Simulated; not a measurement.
# Zr6Ag6, BLYP: a self-consistent calculation at fixed positions

Program: an electronic-structure code (development build), plane waves with its own PAW datasets. The cell is a known structure type with other elements put in, at an estimated volume. It was generated, and needn't be a real material.

## Input

Lengths are in Å, energies in eV and positions fractional. Keys for the starting density, mixing and convergence are left out.

```yaml
crystal:
  lattice:
    - [3.568181, 0.0, 0.0]
    - [1.784091, -4.980471, 0.0]
    - [0.0, 0.0, -13.248885]
  atoms:
    - { symbol: Zr, position: [0.07187, 0.85626, 0.8904] }
    - { symbol: Zr, position: [0.92813, 0.14374, 0.3904] }
    - { symbol: Zr, position: [0.92813, 0.14374, 0.1096] }
    - { symbol: Zr, position: [0.07187, 0.85626, 0.6096] }
    - { symbol: Zr, position: [0.3912, 0.2176, 0.75] }
    - { symbol: Zr, position: [0.6088, 0.7824, 0.25] }
    - { symbol: Ag, position: [0.67745, 0.6451, 0.75] }
    - { symbol: Ag, position: [0.32255, 0.3549, 0.25] }
    - { symbol: Ag, position: [0.64055, 0.7189, 0.45059] }
    - { symbol: Ag, position: [0.35945, 0.2811, 0.95059] }
    - { symbol: Ag, position: [0.35945, 0.2811, 0.54941] }
    - { symbol: Ag, position: [0.64055, 0.7189, 0.04941] }
kpoints:
  mp_grid: { grid: [5, 4, 2], shift: [0.0, 0.5, 0.0] }
magnetization:
  spin_polarized: false
scf:
  occupations: { method: fermi_dirac }
  lower_state_search: "off"
hamiltonian:
  pseudopotentials: { kind: paw }
  xc: blyp
basis:
  ecutwfc: 420
```

## Result

- Free energy: -70809.6084 eV per cell, -5900.8007 eV per atom (its zero depends on the PAW datasets)
- Energy extrapolated to zero smearing: -70809.3813 eV per cell
- Valence electrons: 186
- k-points at the start of the run: 20
- Spin: not polarised

Electrons near each atom are the smooth valence density's integral over a sphere (radii in Å: Zr 1.40, Ag 1.40). The spheres may overlap, only waves up to 11 Å⁻¹ are summed, and the values aren't ionic charges.

| Atom | Electrons |
|---|---|
| Zr 1 | 10.12 |
| Zr 2 | 10.12 |
| Zr 3 | 10.12 |
| Zr 4 | 10.12 |
| Zr 5 | 10.19 |
| Zr 6 | 10.19 |
| Ag 7 | 18.44 |
| Ag 8 | 18.44 |
| Ag 9 | 18.32 |
| Ag 10 | 18.32 |
| Ag 11 | 18.32 |
| Ag 12 | 18.32 |

Long-wave Fourier components of the smooth valence density, as its integral over the cell times exp(-iG·r), in electrons:

| h k l | d, Å | Re | Im |
|---|---|---|---|
| 0 0 2 | 6.624 | 9.11 | 0.00 |
| 0 1 0 | 4.981 | -6.25 | 0.00 |
| 0 1 1 | 4.662 | -6.33 | 0.00 |
| 0 1 -1 | 4.662 | 6.33 | 0.00 |
| 0 1 2 | 3.981 | 9.25 | 0.00 |
| 0 1 -2 | 3.981 | 9.25 | 0.00 |
| 1 0 0 | 3.359 | -32.9 | 0.00 |
| 1 1 0 | 3.359 | -32.9 | 0.00 |
| 0 0 4 | 3.312 | 33.2 | 0.00 |
| 0 1 3 | 3.304 | 32.8 | 0.00 |
| 0 1 -3 | 3.304 | -32.8 | 0.00 |
| 1 0 1 | 3.256 | 3.97 | 0.00 |
| 1 0 -1 | 3.256 | -3.97 | 0.00 |
| 1 1 1 | 3.256 | -3.97 | 0.00 |

This state isn't known to be the ground state.
